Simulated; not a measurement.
# O2HgCs2, revPBE: a self-consistent calculation at fixed positions

Program: an electronic-structure code (development build), plane waves with its own PAW datasets. The cell is strained, with displaced atoms. It was generated, and needn't be a real material.

## Input

Lengths are in Å, energies in eV and positions fractional. Keys for the starting density, mixing and convergence are left out.

```yaml
crystal:
  lattice:
    - [-0.008114, 4.41105, 0.040693]
    - [4.359108, -0.008114, -0.002745]
    - [2.180075, 2.133599, -7.270061]
  atoms:
    - { symbol: O, position: [0.101888, 0.151567, 0.731197] }
    - { symbol: O, position: [0.894143, 0.867404, 0.274792] }
    - { symbol: Hg, position: [0.996343, 0.006295, 0.992223] }
    - { symbol: Cs, position: [0.33453, 0.35831, 0.316959] }
    - { symbol: Cs, position: [0.637224, 0.655046, 0.682773] }
kpoints:
  mp_grid: { grid: [4, 4, 3], shift: [0.5, 0.0, 0.5] }
magnetization:
  spin_polarized: false
scf:
  occupations: { method: gaussian, width: 0.1848 }
  lower_state_search: "off"
hamiltonian:
  pseudopotentials: { kind: paw }
  xc: revpbe
basis:
  ecutwfc: 420
```

## Result

- Free energy: -26316.5013 eV per cell, -5263.3003 eV per atom (its zero depends on the PAW datasets)
- Energy extrapolated to zero smearing: -26316.5013 eV per cell
- Valence electrons: 50
- k-points at the start of the run: 24
- Spin: not polarised

Electrons near each atom are the smooth valence density's integral over a sphere (radii in Å: O 0.95, Hg 1.40, Cs 1.40). The spheres may overlap, only waves up to 11 Å⁻¹ are summed, and the values aren't ionic charges.

| Atom | Electrons |
|---|---|
| O 1 | 5.62 |
| O 2 | 5.54 |
| Hg 3 | 18.89 |
| Cs 4 | 6.72 |
| Cs 5 | 6.72 |

Long-wave Fourier components of the smooth valence density, as the integral over the cell of the density times exp(-iG·r), in electrons:

| h k l | d, Å | Re | Im |
|---|---|---|---|
| 0 0 1 | 7.288 | 10.6 | 0.87 |
| 1 0 0 | 4.243 | 18.3 | -0.04 |
| 1 0 1 | 4.200 | 15.7 | 0.62 |
| 0 1 1 | 4.178 | 17.9 | -0.24 |
| 0 1 0 | 4.175 | 16.2 | -0.75 |
| 0 0 2 | 3.644 | -1.39 | 1.75 |
| 1 0 -1 | 3.296 | 13.5 | 0.06 |
| 0 1 2 | 3.247 | 12.4 | 1.23 |
| 0 1 -1 | 3.243 | 11.8 | -1.10 |
| 1 0 2 | 3.236 | 11.1 | 2.41 |
| 1 -1 0 | 3.106 | 28.1 | 2.28 |
| 1 1 1 | 3.095 | 28.2 | 0.12 |
| 1 -1 -1 | 2.872 | 10.5 | -0.07 |
| 1 1 0 | 2.861 | 10.5 | -0.29 |

This state isn't known to be the ground state.
